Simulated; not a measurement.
# Si2Hf2S2, PBE0: a self-consistent calculation at fixed positions

Program: an electronic-structure code (development build), plane waves with its own PAW datasets. The cell is a known structure type with other elements put in, then strained and with its atoms displaced. It was generated, and needn't be a real material.

## Input

Lengths are in Å, energies in eV and positions fractional. Keys for the starting density, mixing and convergence are left out.

```yaml
crystal:
  lattice:
    - [3.612714, 0.000281, 0.004221]
    - [0.000281, 3.609757, 0.000112]
    - [0.009284, 0.000247, 7.83145]
  atoms:
    - { symbol: Si, position: [0.977587, 0.020665, 0.007664] }
    - { symbol: Si, position: [0.501051, 0.515442, 0.004847] }
    - { symbol: Hf, position: [0.012808, 0.503656, 0.279337] }
    - { symbol: Hf, position: [0.499658, 0.992393, 0.722998] }
    - { symbol: S, position: [0.001095, 0.496911, 0.609499] }
    - { symbol: S, position: [0.508681, 0.990819, 0.391016] }
kpoints:
  mp_grid: { grid: [3, 3, 1], shift: [0, 0, 0] }
magnetization:
  spin_polarized: false
scf:
  occupations: { method: fermi_dirac }
hamiltonian:
  pseudopotentials: { kind: paw }
  xc: pbe0
basis:
  ecutwfc: 420
```

## Result

The hybrid ran on the mesh above. Its free energy and density were then corrected to a 5×5×3 mesh, by adding the change that a PBE run showed between the two meshes.

- Free energy: -34524.1728 eV per cell, -5754.0288 eV per atom (its zero depends on the PAW datasets)
- Valence electrons: 72
- k-points at the start of the run: 5
- Spin: not polarised

Electrons near each atom are the smooth valence density's integral over a sphere (radii in Å: Si 1.40, Hf 1.40, S 1.32). The spheres may overlap, only waves up to 11 Å⁻¹ are summed, and the values aren't ionic charges.

| Atom | Electrons |
|---|---|
| Si 1 | 3.56 |
| Si 2 | 3.56 |
| Hf 3 | 23.97 |
| Hf 4 | 23.91 |
| S 5 | 5.53 |
| S 6 | 5.54 |

Long-wave Fourier components of the smooth valence density, as the integral over the cell of the density times exp(-iG·r), in electrons:

| h k l | d, Å | Re | Im |
|---|---|---|---|
| 0 0 1 | 7.831 | -10.0 | -0.19 |
| 0 0 2 | 3.916 | -32.4 | 0.25 |
| 1 0 0 | 3.613 | -0.06 | -1.18 |
| 0 1 0 | 3.610 | -0.05 | 1.45 |
| 1 0 1 | 3.283 | -1.55 | -31.8 |
| 0 1 1 | 3.278 | -0.05 | 31.8 |
| 0 1 -1 | 3.278 | 0.56 | -32.5 |
| 1 0 -1 | 3.277 | 1.03 | 32.6 |
| 1 0 2 | 2.658 | 0.49 | 8.19 |
| 0 1 2 | 2.654 | -0.20 | -7.95 |
| 0 1 -2 | 2.654 | -0.06 | 5.81 |
| 1 0 -2 | 2.652 | -0.15 | -5.45 |
| 0 0 3 | 2.611 | 18.7 | -0.50 |
| 1 1 0 | 2.554 | -33.3 | 0.74 |

This state isn't known to be the ground state.
